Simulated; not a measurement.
# PClH2, PBE: a self-consistent calculation at fixed positions

Program: an electronic-structure code (development build), plane waves with its own PAW datasets. The cell is a known structure type with other elements put in, then strained and with its atoms displaced. It was generated, and needn't be a real material.

## Input

Lengths are in Å, energies in eV and positions fractional. Keys for the starting density, mixing and convergence are left out.

```yaml
crystal:
  lattice:
    - [1.791799, 3.090027, 0.02022]
    - [-1.81316, 3.10236, -0.00305]
    - [-1.768003, 1.054433, 5.851526]
  atoms:
    - { symbol: P, position: [0.511293, 0.973176, 0.527133] }
    - { symbol: Cl, position: [0.016208, 0.933822, 0.99618] }
    - { symbol: H, position: [0.263237, 0.512272, 0.750136] }
    - { symbol: H, position: [0.757122, 0.470151, 0.272659] }
kpoints:
  mp_grid: { grid: [6, 6, 3], shift: [0.0, 0.5, 0.5] }
magnetization:
  spin_polarized: false
scf:
  occupations: { method: fermi_dirac }
  lower_state_search: "off"
hamiltonian:
  pseudopotentials: { kind: paw }
  xc: pbe
basis:
  ecutwfc: 420
```

## Result

- Free energy: -1861.8992 eV per cell, -465.4748 eV per atom (its zero depends on the PAW datasets)
- Energy extrapolated to zero smearing: -1861.8634 eV per cell
- Valence electrons: 14
- k-points at the start of the run: 54
- Spin: not polarised

Electrons near each atom are the smooth valence density's integral over a sphere (radii in Å: P 1.39, Cl 1.28, H 0.66). The spheres may overlap, only waves up to 11 Å⁻¹ are summed, and the values aren't ionic charges.

| Atom | Electrons |
|---|---|
| P 1 | 3.61 |
| Cl 2 | 6.01 |
| H 3 | 0.41 |
| H 4 | 0.41 |

Long-wave Fourier components of the smooth valence density, as its integral over the cell times exp(-iG·r), in electrons:

| h k l | d, Å | Re | Im |
|---|---|---|---|
| 0 0 1 | 5.860 | 2.19 | 0.76 |
| 0 1 1 | 3.072 | 1.55 | 1.54 |
| 1 0 0 | 3.066 | 1.91 | -0.25 |
| 1 1 0 | 3.046 | 1.95 | 0.93 |
| 0 1 0 | 2.952 | 3.50 | 1.56 |
| 0 0 2 | 2.930 | 3.75 | -0.18 |
| 1 1 1 | 2.925 | 3.54 | 1.09 |
| 1 0 -1 | 2.916 | 3.68 | -0.28 |
| 1 0 1 | 2.553 | 4.46 | -0.56 |
| 0 1 2 | 2.537 | 4.16 | 0.92 |
| 1 1 -1 | 2.524 | 4.20 | 1.02 |
| 0 1 -1 | 2.345 | 1.55 | 0.61 |
| 1 1 2 | 2.330 | 1.36 | 0.94 |
| 1 0 -2 | 2.312 | 1.61 | -0.50 |

This state isn't known to be the ground state.
